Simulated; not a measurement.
# Ir4Nd2, LDA: a self-consistent calculation at fixed positions

Program: an electronic-structure code (development build), plane waves with its own PAW datasets. The cell is strained, with displaced atoms. It was generated, and needn't be a real material.

## Input

Lengths are in Å, energies in eV and positions fractional. Keys for the starting density, mixing and convergence are left out.

```yaml
crystal:
  lattice:
    - [-0.087388, 3.910904, 3.771763]
    - [3.639215, -0.009714, 3.694089]
    - [3.765506, 3.95952, -0.136004]
  atoms:
    - { symbol: Ir, position: [0.628487, 0.611315, 0.649196] }
    - { symbol: Ir, position: [0.138811, 0.63249, 0.655277] }
    - { symbol: Ir, position: [0.614859, 0.600897, 0.134225] }
    - { symbol: Ir, position: [0.629869, 0.12408, 0.609951] }
    - { symbol: Nd, position: [0.976212, 0.002826, 0.030313] }
    - { symbol: Nd, position: [0.257855, 0.232465, 0.223155] }
kpoints:
  mp_grid: { grid: [4, 4, 4], shift: [0.0, 0.5, 0.5] }
magnetization:
  spin_polarized: false
scf:
  occupations: { method: fermi_dirac, width: 0.053 }
  lower_state_search: "off"
hamiltonian:
  pseudopotentials: { kind: paw }
  xc: lda
basis:
  ecutwfc: 420
```

## Result

- Free energy: -60942.5566 eV per cell, -10157.0928 eV per atom (its zero depends on the PAW datasets)
- Energy extrapolated to zero smearing: -60942.3925 eV per cell
- Valence electrons: 96
- k-points at the start of the run: 32
- Spin: not polarised

Electrons near each atom are the smooth valence density's integral over a sphere (radii in Å: Ir 1.40, Nd 1.40). The spheres may overlap, only waves up to 11 Å⁻¹ are summed, and the values aren't ionic charges.

| Atom | Electrons |
|---|---|
| Ir 1 | 16.11 |
| Ir 2 | 16.04 |
| Ir 3 | 16.07 |
| Ir 4 | 16.10 |
| Nd 5 | 11.69 |
| Nd 6 | 11.68 |

Long-wave Fourier components of the smooth valence density, as the integral over the cell of the density times exp(-iG·r), in electrons:

| h k l | d, Å | Re | Im |
|---|---|---|---|
| 0 0 1 | 4.540 | -5.55 | 8.86 |
| 1 0 0 | 4.466 | -10.6 | 9.60 |
| 0 1 0 | 4.338 | -9.49 | 7.02 |
| 1 1 1 | 4.324 | -10.6 | -9.16 |
| 1 0 1 | 3.940 | 2.02 | -1.67 |
| 1 1 0 | 3.796 | 5.22 | 0.78 |
| 0 1 1 | 3.741 | -5.79 | -3.80 |
| 0 1 -1 | 2.754 | 11.3 | 3.00 |
| 1 0 -1 | 2.743 | 10.9 | -1.33 |
| 1 1 2 | 2.726 | 9.63 | -0.88 |
| 2 1 1 | 2.714 | 11.7 | 8.44 |
| 1 -1 0 | 2.700 | 10.9 | -1.00 |
| 1 2 1 | 2.592 | 9.11 | 0.24 |
| 1 0 2 | 2.385 | 12.8 | 15.5 |

This state isn't known to be the ground state. Spin polarisation was switched off, and a magnetic state may lie much lower.
